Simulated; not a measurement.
# Tb2Ge4Co4, r2SCAN: a self-consistent calculation at fixed positions

Program: an electronic-structure code (development build), plane waves with its own PAW datasets. The cell matches entry 1006160 of the Crystallography Open Database, at 0.997 times its volume per atom.

## Input

Lengths are in Å, energies in eV and positions fractional. Keys for the starting density, mixing and convergence are left out.

```yaml
crystal:
  lattice:
    - [-1.98760607, 1.98760607, 5.04469307]
    - [1.98760607, -1.98760607, 5.04469307]
    - [3.97521214, 3.97521214, -10.08938614]
  atoms:
    - { symbol: Tb, position: [0.0, 0.0, 0.0], spin: 6.0 }
    - { symbol: Tb, position: [0.0, 0.0, 0.5], spin: -6.0 }
    - { symbol: Ge, position: [0.3725, 0.3725, 0.0] }
    - { symbol: Ge, position: [0.3725, 0.3725, 0.5] }
    - { symbol: Ge, position: [0.6275, 0.6275, 0.0] }
    - { symbol: Ge, position: [0.6275, 0.6275, 0.5] }
    - { symbol: Co, position: [0.75, 0.25, 0.25], spin: 3.0 }
    - { symbol: Co, position: [0.75, 0.25, 0.75], spin: -3.0 }
    - { symbol: Co, position: [0.25, 0.75, 0.25], spin: 3.0 }
    - { symbol: Co, position: [0.25, 0.75, 0.75], spin: -3.0 }
kpoints:
  mp_grid: { grid: [5, 5, 3], shift: [0.5, 0.5, 0.5] }
magnetization:
  spin_polarized: true
scf:
  occupations: { method: methfessel_paxton, width: 0.0384 }
hamiltonian:
  pseudopotentials: { kind: paw }
  xc: r2scan
basis:
  ecutwfc: 500
```

## Result

- Free energy: -57657.0315 eV per cell, -5765.7031 eV per atom (its zero depends on the PAW datasets)
- Energy extrapolated to zero smearing: -57657.0316 eV per cell
- Valence electrons: 162
- k-points at the start of the run: 38 (the crystal's symmetry wasn't imposed)
- Spin: collinear
- Total spin moment of the cell: about 0.0 μB

Electrons near each atom are the smooth valence density's integral over a sphere (radii in Å: Tb 1.40, Ge 1.40, Co 1.39). The spheres may overlap, only waves up to 11 Å⁻¹ are summed, and the values aren't ionic charges. The spin moments are the program's own, from other spheres that don't overlap.

| Atom | Electrons | Spin moment, μB |
|---|---|---|
| Tb 1 | 16.72 | 6.03 |
| Tb 2 | 16.72 | -6.03 |
| Ge 3 | 13.45 | 0.00 |
| Ge 4 | 13.45 | 0.00 |
| Ge 5 | 13.45 | 0.00 |
| Ge 6 | 13.45 | 0.00 |
| Co 7 | 16.94 | 0.80 |
| Co 8 | 16.94 | -0.80 |
| Co 9 | 16.93 | 0.81 |
| Co 10 | 16.93 | -0.81 |

Long-wave Fourier components of the smooth valence density, as its integral over the cell times exp(-iG·r), in electrons:

| h k l | d, Å | Re | Im |
|---|---|---|---|
| 1 1 -2 | 5.045 | -31.5 | 0.00 |
| 1 0 -2 | 3.699 | -3.52 | 0.01 |
| 0 1 0 | 3.699 | -3.52 | -0.01 |
| 0 1 -2 | 3.699 | -3.52 | 0.01 |
| 1 0 0 | 3.699 | -3.52 | -0.01 |
| 0 0 2 | 2.811 | 10.1 | -0.02 |
| 1 -1 0 | 2.811 | 10.1 | 0.00 |
| 2 1 -4 | 2.567 | 46.1 | 0.00 |
| 1 2 -4 | 2.567 | 46.1 | 0.00 |
| 1 2 -2 | 2.567 | 46.1 | 0.00 |
| 2 1 -2 | 2.567 | 46.1 | 0.00 |
| 2 2 -4 | 2.522 | 30.3 | 0.00 |
| 2 0 -2 | 2.455 | 62.9 | 0.00 |
| 1 1 -4 | 2.455 | 62.9 | 0.00 |

This state isn't known to be the ground state. An open f shell has many self-consistent states, and a run often ends in a higher one.
